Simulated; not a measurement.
# Au2Tl2Cl8, a composed functional: a self-consistent calculation at fixed positions

Program: an electronic-structure code (development build), plane waves with its own PAW datasets. The cell matches entry 2018865 of the Crystallography Open Database, at 1.040 times its volume per atom. It carries a charge of +1 e.

## Input

Lengths are in Å, energies in eV and positions fractional. Keys for the starting density, mixing and convergence are left out.

```yaml
crystal:
  lattice:
    - [0.0, 5.90122, 0.0]
    - [6.229459, -2.95061, 0.0]
    - [2.054202, 0.0, -9.590136]
  atoms:
    - { symbol: Au, position: [0.0, 0.5, 0.5] }
    - { symbol: Au, position: [0.5, 0.5, 0.0] }
    - { symbol: Tl, position: [0.226, 0.0, 0.75] }
    - { symbol: Tl, position: [0.774, 0.0, 0.25] }
    - { symbol: Cl, position: [0.7956, 0.124, 0.57] }
    - { symbol: Cl, position: [0.6716, 0.876, 0.93] }
    - { symbol: Cl, position: [0.2044, 0.876, 0.43] }
    - { symbol: Cl, position: [0.3284, 0.124, 0.07] }
    - { symbol: Cl, position: [0.7211, 0.5388, 0.645] }
    - { symbol: Cl, position: [0.1823, 0.4612, 0.855] }
    - { symbol: Cl, position: [0.2789, 0.4612, 0.355] }
    - { symbol: Cl, position: [0.8177, 0.5388, 0.145] }
kpoints:
  mp_grid: { grid: [4, 3, 2], shift: [0.5, 0.5, 0.0] }
magnetization:
  spin_polarized: false
scf:
  occupations: { method: methfessel_paxton, width: 0.067 }
  lower_state_search: "off"
hamiltonian:
  pseudopotentials: { kind: paw }
  xc: { exchange: pbe, correlation: pbe }
total_charge: 1
basis:
  ecutwfc: 420
```

## Result

- Free energy: -57832.9973 eV per cell, -4819.4164 eV per atom (its zero depends on the PAW datasets)
- Energy extrapolated to zero smearing: -57832.9968 eV per cell
- Valence electrons: 119
- k-points at the start of the run: 12
- Spin: not polarised

Electrons near each atom are the smooth valence density's integral over a sphere (radii in Å: Au 1.40, Tl 1.40, Cl 1.28). The spheres may overlap, only waves up to 11 Å⁻¹ are summed, and the values aren't ionic charges.

| Atom | Electrons |
|---|---|
| Au 1 | 17.93 |
| Au 2 | 17.93 |
| Tl 3 | 11.02 |
| Tl 4 | 11.02 |
| Cl 5 | 6.16 |
| Cl 6 | 6.16 |
| Cl 7 | 6.16 |
| Cl 8 | 6.16 |
| Cl 9 | 6.15 |
| Cl 10 | 6.15 |
| Cl 11 | 6.15 |
| Cl 12 | 6.15 |

Long-wave Fourier components of the smooth valence density, as the integral over the cell of the density times exp(-iG·r), in electrons:

| h k l | d, Å | Re | Im |
|---|---|---|---|
| 0 1 0 | 6.091 | -17.7 | 0.00 |
| 1 0 0 | 5.311 | 3.54 | 0.00 |
| 1 -1 0 | 5.311 | 3.55 | 0.00 |
| 1 0 1 | 4.837 | -23.7 | 0.00 |
| 1 -1 -1 | 4.837 | 23.7 | 0.00 |
| 0 0 2 | 4.795 | 19.5 | 0.00 |
| 1 0 -1 | 4.476 | -42.9 | 0.00 |
| 1 -1 1 | 4.476 | 42.9 | 0.00 |
| 0 1 2 | 4.222 | -39.4 | 0.00 |
| 1 0 2 | 3.733 | 12.8 | 0.00 |
| 1 -1 -2 | 3.733 | 12.8 | 0.00 |
| 0 1 -2 | 3.434 | -24.9 | 0.00 |
| 1 0 -2 | 3.408 | -19.1 | 0.00 |
| 1 -1 2 | 3.408 | -19.1 | 0.00 |

This state isn't known to be the ground state.
